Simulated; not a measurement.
# Y2C2I2, r2SCAN: a self-consistent calculation at fixed positions

Program: an electronic-structure code (development build), plane waves with its own PAW datasets. The cell is strained, with displaced atoms. It was generated, and needn't be a real material.

## Input

Lengths are in Å, energies in eV and positions fractional. Keys for the starting density, mixing and convergence are left out.

```yaml
crystal:
  lattice:
    - [0.002919, 3.90243, -0.032154]
    - [3.633983, -1.948506, 0.005592]
    - [0.578993, 0.086888, -10.193619]
  atoms:
    - { symbol: "Y", position: [0.123169, 0.277832, 0.860227] }
    - { symbol: "Y", position: [0.856235, 0.742672, 0.14091] }
    - { symbol: C, position: [0.436727, 0.832926, 0.962864] }
    - { symbol: C, position: [0.561658, 0.141272, 0.025687] }
    - { symbol: I, position: [0.204503, 0.334693, 0.341185] }
    - { symbol: I, position: [0.821725, 0.670854, 0.669505] }
kpoints:
  mp_grid: { grid: [5, 5, 2], shift: [0.0, 0.5, 0.0] }
magnetization:
  spin_polarized: false
scf:
  occupations: { method: fermi_dirac, width: 0.0311 }
  lower_state_search: "off"
hamiltonian:
  pseudopotentials: { kind: paw }
  xc: r2scan
basis:
  ecutwfc: 500
```

## Result

- Free energy: -23284.7279 eV per cell, -3880.7880 eV per atom (its zero depends on the PAW datasets)
- Energy extrapolated to zero smearing: -23284.7251 eV per cell
- Valence electrons: 64
- k-points at the start of the run: 26
- Spin: not polarised

Electrons near each atom are the smooth valence density's integral over a sphere (radii in Å: Y 1.40, C 1.06, I 1.40). The spheres may overlap, only waves up to 11 Å⁻¹ are summed, and the values aren't ionic charges.

| Atom | Electrons |
|---|---|
| Y 1 | 8.93 |
| Y 2 | 8.83 |
| C 3 | 4.22 |
| C 4 | 4.19 |
| I 5 | 15.18 |
| I 6 | 15.20 |

Long-wave Fourier components of the smooth valence density, as the integral over the cell of the density times exp(-iG·r), in electrons:

| h k l | d, Å | Re | Im |
|---|---|---|---|
| 0 0 1 | 10.191 | 3.81 | 0.79 |
| 0 0 2 | 5.095 | -9.91 | 1.38 |
| 0 1 0 | 3.629 | -9.94 | 0.51 |
| 0 1 1 | 3.485 | -0.95 | 0.20 |
| 1 0 0 | 3.438 | 11.1 | -0.19 |
| 1 -1 0 | 3.436 | 17.7 | 0.47 |
| 0 0 3 | 3.397 | 16.3 | -1.66 |
| 0 1 -1 | 3.356 | 16.1 | 1.11 |
| 1 0 1 | 3.300 | -14.2 | 3.04 |
| 1 -1 -1 | 3.269 | -13.7 | 2.63 |
| 1 -1 1 | 3.243 | 0.74 | -0.71 |
| 1 0 -1 | 3.216 | 6.51 | -0.64 |
| 0 1 2 | 3.043 | 31.6 | -2.37 |
| 1 0 2 | 2.908 | 15.6 | -1.78 |

This state isn't known to be the ground state.
